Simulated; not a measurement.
# P2O12Sr4Ca2Pb2F12Zn2, r2SCAN: a self-consistent calculation at fixed positions

Program: an electronic-structure code (development build), plane waves with its own PAW datasets. The cell is a stack of two films. It was generated, and needn't be a real material.

## Input

Lengths are in Å, energies in eV and positions fractional. Keys for the starting density, mixing and convergence are left out.

```yaml
crystal:
  lattice:
    - [5.672869, -0.054358, 0.000318]
    - [2.787196, 5.157698, -0.059767]
    - [0.0011, -0.228565, 19.811122]
  atoms:
    - { symbol: P, position: [0.354724, 0.208871, 0.101175] }
    - { symbol: P, position: [0.678159, 0.533915, 0.366925] }
    - { symbol: O, position: [0.189874, 0.051207, 0.16182] }
    - { symbol: O, position: [0.526678, 0.378227, 0.425892] }
    - { symbol: O, position: [0.503434, 0.880985, 0.03605] }
    - { symbol: O, position: [0.831128, 0.221123, 0.303361] }
    - { symbol: O, position: [0.504033, 0.357331, 0.039442] }
    - { symbol: O, position: [0.846442, 0.68533, 0.301747] }
    - { symbol: O, position: [0.198683, 0.504088, 0.160761] }
    - { symbol: O, position: [0.532635, 0.830124, 0.425777] }
    - { symbol: O, position: [0.042259, 0.352517, 0.036718] }
    - { symbol: O, position: [0.372232, 0.680144, 0.305316] }
    - { symbol: O, position: [0.668698, 0.042463, 0.167478] }
    - { symbol: O, position: [0.98971, 0.373654, 0.426383] }
    - { symbol: Sr, position: [0.019673, 0.856845, 0.034691] }
    - { symbol: Sr, position: [0.347597, 0.204717, 0.29869] }
    - { symbol: Sr, position: [0.690043, 0.531096, 0.165481] }
    - { symbol: Sr, position: [0.003275, 0.875336, 0.432376] }
    - { symbol: Ca, position: [0.00208, 0.869748, 0.233085] }
    - { symbol: Ca, position: [0.351167, 0.204811, 0.497557] }
    - { symbol: Pb, position: [0.502185, 0.592406, 0.723224] }
    - { symbol: Pb, position: [0.151736, 0.314504, 0.939618] }
    - { symbol: F, position: [0.715966, 0.824473, 0.753319] }
    - { symbol: F, position: [0.364295, 0.552822, 0.962254] }
    - { symbol: F, position: [0.198535, 0.930829, 0.671099] }
    - { symbol: F, position: [0.825898, 0.667831, 0.88466] }
    - { symbol: F, position: [0.602065, 0.016811, 0.596286] }
    - { symbol: F, position: [0.228406, 0.743591, 0.81554] }
    - { symbol: F, position: [0.28452, 0.37823, 0.700313] }
    - { symbol: F, position: [0.918753, 0.099863, 0.915272] }
    - { symbol: F, position: [0.171198, 0.543974, 0.574374] }
    - { symbol: F, position: [0.817069, 0.269555, 0.780573] }
    - { symbol: F, position: [0.769676, 0.448797, 0.642618] }
    - { symbol: F, position: [0.410018, 0.160136, 0.854919] }
    - { symbol: Zn, position: [0.171902, 0.23819, 0.620604] }
    - { symbol: Zn, position: [0.826709, 0.946847, 0.831063] }
kpoints:
  mp_grid: { grid: [4, 4, 1], shift: [0.0, 0.0, 0.0] }
magnetization:
  spin_polarized: false
scf:
  occupations: { method: fermi_dirac }
  lower_state_search: "off"
hamiltonian:
  pseudopotentials: { kind: paw }
  xc: r2scan
basis:
  ecutwfc: 500
```

## Result

- Free energy: -66423.5809 eV per cell, -1845.0995 eV per atom (its zero depends on the PAW datasets)
- Energy extrapolated to zero smearing: -66423.3515 eV per cell
- Valence electrons: 278
- k-points at the start of the run: 10
- Spin: not polarised

Electrons near each atom are the smooth valence density's integral over a sphere (radii in Å: P 1.39, O 0.95, Sr 1.40, Ca 1.40, Pb 1.40, F 0.96, Zn 1.40). The spheres may overlap, only waves up to 11 Å⁻¹ are summed, and the values aren't ionic charges.

| Atom | Electrons |
|---|---|
| P 1 | 4.89 |
| P 2 | 5.03 |
| O 3 | 5.55 |
| O 4 | 5.59 |
| O 5 | 5.43 |
| O 6 | 5.56 |
| O 7 | 5.48 |
| O 8 | 5.56 |
| O 9 | 5.61 |
| O 10 | 5.60 |
| O 11 | 5.63 |
| O 12 | 5.56 |
| O 13 | 5.57 |
| O 14 | 5.56 |
| Sr 15 | 7.94 |
| Sr 16 | 7.90 |
| Sr 17 | 7.88 |
| Sr 18 | 7.88 |
| Ca 19 | 8.78 |
| Ca 20 | 8.59 |
| Pb 21 | 11.73 |
| Pb 22 | 11.90 |
| F 23 | 6.69 |
| F 24 | 6.65 |
| F 25 | 6.68 |
| F 26 | 6.68 |
| F 27 | 6.65 |
| F 28 | 6.67 |
| F 29 | 6.70 |
| F 30 | 6.71 |
| F 31 | 6.69 |
| F 32 | 6.66 |
| F 33 | 6.71 |
| F 34 | 6.67 |
| Zn 35 | 11.28 |
| Zn 36 | 11.49 |

Long-wave Fourier components of the smooth valence density, as its integral over the cell times exp(-iG·r), in electrons:

| h k l | d, Å | Re | Im |
|---|---|---|---|
| 0 0 1 | 19.807 | 11.7 | 13.3 |
| 0 0 2 | 9.904 | -14.4 | 5.31 |
| 0 0 3 | 6.602 | 10.6 | -1.52 |
| 0 1 0 | 5.183 | -2.94 | -14.3 |
| 0 1 -1 | 5.043 | 2.27 | 5.26 |
| 1 0 0 | 5.016 | 4.58 | -14.7 |
| 0 1 1 | 4.986 | 8.11 | 2.63 |
| 0 0 4 | 4.952 | -9.66 | 11.0 |
| 1 1 0 | 4.936 | -11.6 | 12.4 |
| 1 0 1 | 4.876 | 13.3 | 0.61 |
| 1 0 -1 | 4.850 | 9.63 | 5.35 |
| 1 1 -1 | 4.803 | 7.18 | 12.0 |
| 1 1 1 | 4.777 | 8.50 | 5.81 |
| 0 1 -2 | 4.636 | 5.58 | -28.1 |

This state isn't known to be the ground state.
